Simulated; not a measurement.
# Re, HSE06: a self-consistent calculation at fixed positions

Program: an electronic-structure code (development build), plane waves with its own PAW datasets. The system is an isolated atom, molecule or cluster in a periodic box.

## Input

Lengths are in Å, energies in eV and positions fractional. Keys for the starting density, mixing and convergence are left out.

```yaml
crystal:
  lattice:
    - [10.475209, 0.0, 0.0]
    - [0.0, 10.475209, 0.0]
    - [0.0, 0.0, 10.475209]
  atoms:
    - { symbol: Re, position: [0.5, 0.5, 0.5], spin: 5.0 }
kpoints:
  mp_grid: { grid: [1, 1, 1], shift: [0, 0, 0] }
magnetization:
  spin_polarized: true
scf:
  occupations: { method: fermi_dirac }
hamiltonian:
  pseudopotentials: { kind: paw }
  xc: hse06
basis:
  ecutwfc: 420
```

## Result

- Free energy: -10862.2293 eV per cell, -10862.2293 eV per atom (its zero depends on the PAW datasets)
- Energy extrapolated to zero smearing: -10862.2293 eV per cell
- Valence electrons: 15
- k-points at the start of the run: 1
- Spin: collinear
- Total spin moment of the cell: about 5.0 μB

Electrons near each atom are the smooth valence density's integral over a sphere (radii in Å: Re 1.40). The spheres may overlap, only waves up to 11 Å⁻¹ are summed, and the values aren't ionic charges. The spin moments are the program's own, from other spheres that don't overlap.

| Atom | Electrons | Spin moment, μB |
|---|---|---|
| Re 1 | 12.93 | 5.00 |

Long-wave Fourier components of the smooth valence density, as its integral over the cell times exp(-iG·r), in electrons:

| h k l | d, Å | Re | Im |
|---|---|---|---|
| 0 0 1 | 10.475 | -14.1 | 0.00 |
| 0 1 0 | 10.475 | -14.1 | 0.00 |
| 1 0 0 | 10.475 | -14.1 | 0.00 |
| 0 1 1 | 7.407 | 13.3 | 0.00 |
| 0 1 -1 | 7.407 | 13.3 | 0.00 |
| 1 0 1 | 7.407 | 13.3 | 0.00 |
| 1 0 -1 | 7.407 | 13.3 | 0.00 |
| 1 1 0 | 7.407 | 13.3 | 0.00 |
| 1 -1 0 | 7.407 | 13.3 | 0.00 |
| 1 1 1 | 6.048 | -12.6 | 0.00 |
| 1 1 -1 | 6.048 | -12.6 | 0.00 |
| 1 -1 1 | 6.048 | -12.6 | 0.00 |
| 1 -1 -1 | 6.048 | -12.6 | 0.00 |
| 0 0 2 | 5.238 | 11.9 | 0.00 |

This state isn't known to be the ground state.
